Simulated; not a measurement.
# YbGe6Al2Ru4Er4, PBE: a self-consistent calculation at fixed positions

Program: an electronic-structure code (development build), plane waves with its own PAW datasets. The cell is a stack of two films. It was generated, and needn't be a real material.

## Input

Lengths are in Å, energies in eV and positions fractional. Keys for the starting density, mixing and convergence are left out.

```yaml
crystal:
  lattice:
    - [7.134286, 0.011963, -0.002384]
    - [-0.007109, -4.219363, 0.024048]
    - [-0.003778, -0.064143, 11.338902]
  atoms:
    - { symbol: Yb, position: [0.946618, 0.845916, 0.135521] }
    - { symbol: Ge, position: [0.700819, 0.380093, 0.259044] }
    - { symbol: Ge, position: [0.194646, 0.338903, 0.051427] }
    - { symbol: Al, position: [0.356942, 0.351552, 0.23967] }
    - { symbol: Al, position: [0.589582, 0.343914, 0.062271] }
    - { symbol: Ru, position: [0.018985, 0.633468, 0.816783] }
    - { symbol: Ru, position: [0.544016, 0.249463, 0.724352] }
    - { symbol: Ru, position: [0.661377, 0.679011, 0.505399] }
    - { symbol: Ru, position: [0.160973, 0.174466, 0.384239] }
    - { symbol: Er, position: [0.299265, 0.672262, 0.615574] }
    - { symbol: Er, position: [0.80442, 0.195009, 0.91254] }
    - { symbol: Er, position: [0.411124, 0.684165, 0.93559] }
    - { symbol: Er, position: [0.930327, 0.189322, 0.609662] }
    - { symbol: Ge, position: [0.735622, 0.659173, 0.762726] }
    - { symbol: Ge, position: [0.23848, 0.196234, 0.784117] }
    - { symbol: Ge, position: [0.991834, 0.694322, 0.422574] }
    - { symbol: Ge, position: [0.474366, 0.144195, 0.502243] }
kpoints:
  mp_grid: { grid: [3, 4, 2], shift: [0.5, 0.0, 0.0] }
magnetization:
  spin_polarized: false
scf:
  occupations: { method: fermi_dirac }
  lower_state_search: "off"
hamiltonian:
  pseudopotentials: { kind: paw }
  xc: pbe
basis:
  ecutwfc: 420
```

## Result

- Free energy: -112497.3872 eV per cell, -6617.4934 eV per atom (its zero depends on the PAW datasets)
- Energy extrapolated to zero smearing: -112496.2447 eV per cell
- Valence electrons: 266
- k-points at the start of the run: 14
- Spin: not polarised

Electrons near each atom are the smooth valence density's integral over a sphere (radii in Å: Yb 1.40, Ge 1.40, Al 1.40, Ru 1.40, Er 1.40). The spheres may overlap, only waves up to 11 Å⁻¹ are summed, and the values aren't ionic charges.

| Atom | Electrons |
|---|---|
| Yb 1 | 22.03 |
| Ge 2 | 12.90 |
| Ge 3 | 13.17 |
| Al 4 | 2.37 |
| Al 5 | 2.58 |
| Ru 6 | 15.52 |
| Ru 7 | 15.46 |
| Ru 8 | 15.14 |
| Ru 9 | 15.25 |
| Er 10 | 20.24 |
| Er 11 | 20.44 |
| Er 12 | 20.32 |
| Er 13 | 20.08 |
| Ge 14 | 13.87 |
| Ge 15 | 13.39 |
| Ge 16 | 13.16 |
| Ge 17 | 13.22 |

Long-wave Fourier components of the smooth valence density, as its integral over the cell times exp(-iG·r), in electrons:

| h k l | d, Å | Re | Im |
|---|---|---|---|
| 0 0 1 | 11.338 | -9.26 | 48.2 |
| 1 0 0 | 7.134 | 20.1 | 5.34 |
| 1 0 -1 | 6.040 | 4.86 | 21.5 |
| 1 0 1 | 6.037 | 11.6 | -15.9 |
| 0 0 2 | 5.669 | 11.0 | 0.27 |
| 1 0 -2 | 4.440 | -5.95 | -7.60 |
| 1 0 2 | 4.437 | -11.0 | -19.5 |
| 0 1 0 | 4.219 | -15.0 | -7.43 |
| 0 1 1 | 3.969 | -0.28 | -6.79 |
| 0 1 -1 | 3.940 | -8.77 | 12.7 |
| 0 0 3 | 3.780 | -17.0 | -0.09 |
| 1 -1 0 | 3.637 | 12.8 | -2.08 |
| 1 1 0 | 3.626 | 16.3 | 5.64 |
| 2 0 0 | 3.567 | -0.56 | 17.1 |

This state isn't known to be the ground state.
